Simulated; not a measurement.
# IrCd2Na3O6, PBE: a self-consistent calculation at fixed positions

Program: an electronic-structure code (development build), plane waves with its own PAW datasets. The cell is strained, with displaced atoms. It was generated, and needn't be a real material.

## Input

Lengths are in Å, energies in eV and positions fractional. Keys for the starting density, mixing and convergence are left out.

```yaml
crystal:
  lattice:
    - [2.751645, 4.741685, -0.008025]
    - [2.79534, -4.766978, 0.020852]
    - [1.889212, 0.007115, -5.218849]
  atoms:
    - { symbol: Ir, position: [0.006188, 0.021421, 0.992097] }
    - { symbol: Cd, position: [0.668997, 0.323235, 0.998897] }
    - { symbol: Cd, position: [0.370126, 0.671659, 0.983927] }
    - { symbol: Na, position: [0.551964, 0.539314, 0.499185] }
    - { symbol: Na, position: [0.8465, 0.179141, 0.504565] }
    - { symbol: Na, position: [0.187895, 0.857925, 0.490356] }
    - { symbol: O, position: [0.617009, 0.904988, 0.237347] }
    - { symbol: O, position: [0.076409, 0.359178, 0.79155] }
    - { symbol: O, position: [0.399233, 0.070469, 0.776325] }
    - { symbol: O, position: [0.913658, 0.629919, 0.238866] }
    - { symbol: O, position: [0.799362, 0.767023, 0.774181] }
    - { symbol: O, position: [0.186385, 0.174955, 0.212212] }
kpoints:
  mp_grid: { grid: [4, 4, 4], shift: [0.5, 0.5, 0.5] }
magnetization:
  spin_polarized: false
scf:
  occupations: { method: fermi_dirac }
  lower_state_search: "off"
hamiltonian:
  pseudopotentials: { kind: paw }
  xc: pbe
basis:
  ecutwfc: 420
```

## Result

- Free energy: -36305.2612 eV per cell, -3025.4384 eV per atom (its zero depends on the PAW datasets)
- Energy extrapolated to zero smearing: -36305.1534 eV per cell
- Valence electrons: 120
- k-points at the start of the run: 32
- Spin: not polarised

Electrons near each atom are the smooth valence density's integral over a sphere (radii in Å: Ir 1.40, Cd 1.40, Na 1.40, O 0.95). The spheres may overlap, only waves up to 11 Å⁻¹ are summed, and the values aren't ionic charges.

| Atom | Electrons |
|---|---|
| Ir 1 | 16.91 |
| Cd 2 | 18.92 |
| Cd 3 | 18.89 |
| Na 4 | 8.80 |
| Na 5 | 8.57 |
| Na 6 | 8.68 |
| O 7 | 5.67 |
| O 8 | 5.79 |
| O 9 | 5.65 |
| O 10 | 5.63 |
| O 11 | 5.69 |
| O 12 | 5.82 |

Long-wave Fourier components of the smooth valence density, as its integral over the cell times exp(-iG·r), in electrons:

| h k l | d, Å | Re | Im |
|---|---|---|---|
| 0 0 1 | 5.223 | 29.6 | 2.06 |
| 1 -1 0 | 4.754 | 3.15 | 1.54 |
| 0 1 0 | 4.596 | 3.73 | 0.08 |
| 1 0 0 | 4.555 | -1.56 | 4.53 |
| 0 1 1 | 4.102 | 0.20 | -5.38 |
| 1 0 1 | 4.090 | -2.55 | -2.09 |
| 1 -1 1 | 3.526 | -2.80 | 2.85 |
| 1 -1 -1 | 3.505 | 0.53 | 4.71 |
| 0 1 -1 | 3.035 | -4.99 | -2.28 |
| 1 0 -1 | 3.017 | -7.23 | 0.36 |
| 1 1 1 | 2.733 | 11.7 | 2.01 |
| 1 -2 0 | 2.722 | 12.4 | -5.19 |
| 2 -1 0 | 2.696 | 17.3 | -1.86 |
| 1 0 2 | 2.629 | -6.67 | 1.32 |

This state isn't known to be the ground state.
